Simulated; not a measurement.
# P2Yb2Sn4, PBE: a self-consistent calculation at fixed positions

Program: an electronic-structure code (development build), plane waves with its own PAW datasets. The cell is a known structure type with other elements put in, at an estimated volume. It was generated, and needn't be a real material.

## Input

Lengths are in Å, energies in eV and positions fractional. Keys for the starting density, mixing and convergence are left out.

```yaml
crystal:
  lattice:
    - [0.0, 7.46842904, 0.0]
    - [-4.31190437, 4.97895, 7.04839423]
    - [0.0, 4.97895, 7.04839423]
  atoms:
    - { symbol: P, position: [0.0, 0.0, 0.5], spin: 0.0 }
    - { symbol: P, position: [0.5, 0.5, 0.0], spin: 0.0 }
    - { symbol: Yb, position: [0.0, 0.0, 0.0], spin: 1.0 }
    - { symbol: Yb, position: [0.5, 0.5, 0.5], spin: -1.0 }
    - { symbol: Sn, position: [0.01, 0.5, 0.235], spin: 0.0 }
    - { symbol: Sn, position: [0.51, 0.0, 0.735], spin: 0.0 }
    - { symbol: Sn, position: [0.49, 0.0, 0.265], spin: 0.0 }
    - { symbol: Sn, position: [0.99, 0.5, 0.765], spin: 0.0 }
kpoints:
  mp_grid: { grid: [3, 4, 5], shift: [0.0, 0.5, 0.5] }
magnetization:
  spin_polarized: true
scf:
  occupations: { method: gaussian, width: 0.0118 }
hamiltonian:
  pseudopotentials: { kind: paw }
  xc: pbe
basis:
  ecutwfc: 420
```

## Result

- Free energy: -53197.3915 eV per cell, -6649.6739 eV per atom (its zero depends on the PAW datasets)
- Energy extrapolated to zero smearing: -53197.3912 eV per cell
- Valence electrons: 114
- k-points at the start of the run: 30
- Spin: collinear, with every site's spin moment under 0.01 μB

Electrons near each atom are the smooth valence density's integral over a sphere (radii in Å: P 1.39, Yb 1.40, Sn 1.40). The spheres may overlap, only waves up to 11 Å⁻¹ are summed, and the values aren't ionic charges.

| Atom | Electrons |
|---|---|
| P 1 | 4.10 |
| P 2 | 4.10 |
| Yb 3 | 22.05 |
| Yb 4 | 22.05 |
| Sn 5 | 12.17 |
| Sn 6 | 12.17 |
| Sn 7 | 12.17 |
| Sn 8 | 12.17 |

Long-wave Fourier components of the smooth valence density, as its integral over the cell times exp(-iG·r), in electrons:

| h k l | d, Å | Re | Im |
|---|---|---|---|
| 0 1 1 | 7.048 | 31.0 | 0.00 |
| 1 0 1 | 3.677 | 32.5 | 0.00 |
| 1 2 1 | 3.677 | 32.5 | 0.00 |
| 2 1 1 | 3.677 | 32.5 | 0.00 |
| 0 2 2 | 3.524 | 4.30 | 0.00 |
| 1 1 0 | 3.521 | 3.66 | 0.00 |
| 1 -1 0 | 3.521 | 3.63 | 0.00 |
| 2 2 2 | 3.521 | 3.64 | 0.00 |
| 1 1 2 | 3.050 | 69.3 | 0.00 |
| 1 3 2 | 3.050 | 69.3 | 0.00 |
| 2 0 0 | 3.050 | 69.3 | 0.00 |
| 1 0 -1 | 2.799 | 33.3 | 0.00 |
| 1 -2 -1 | 2.799 | 33.3 | 0.00 |
| 2 3 3 | 2.799 | 33.3 | 0.00 |

This state isn't known to be the ground state.
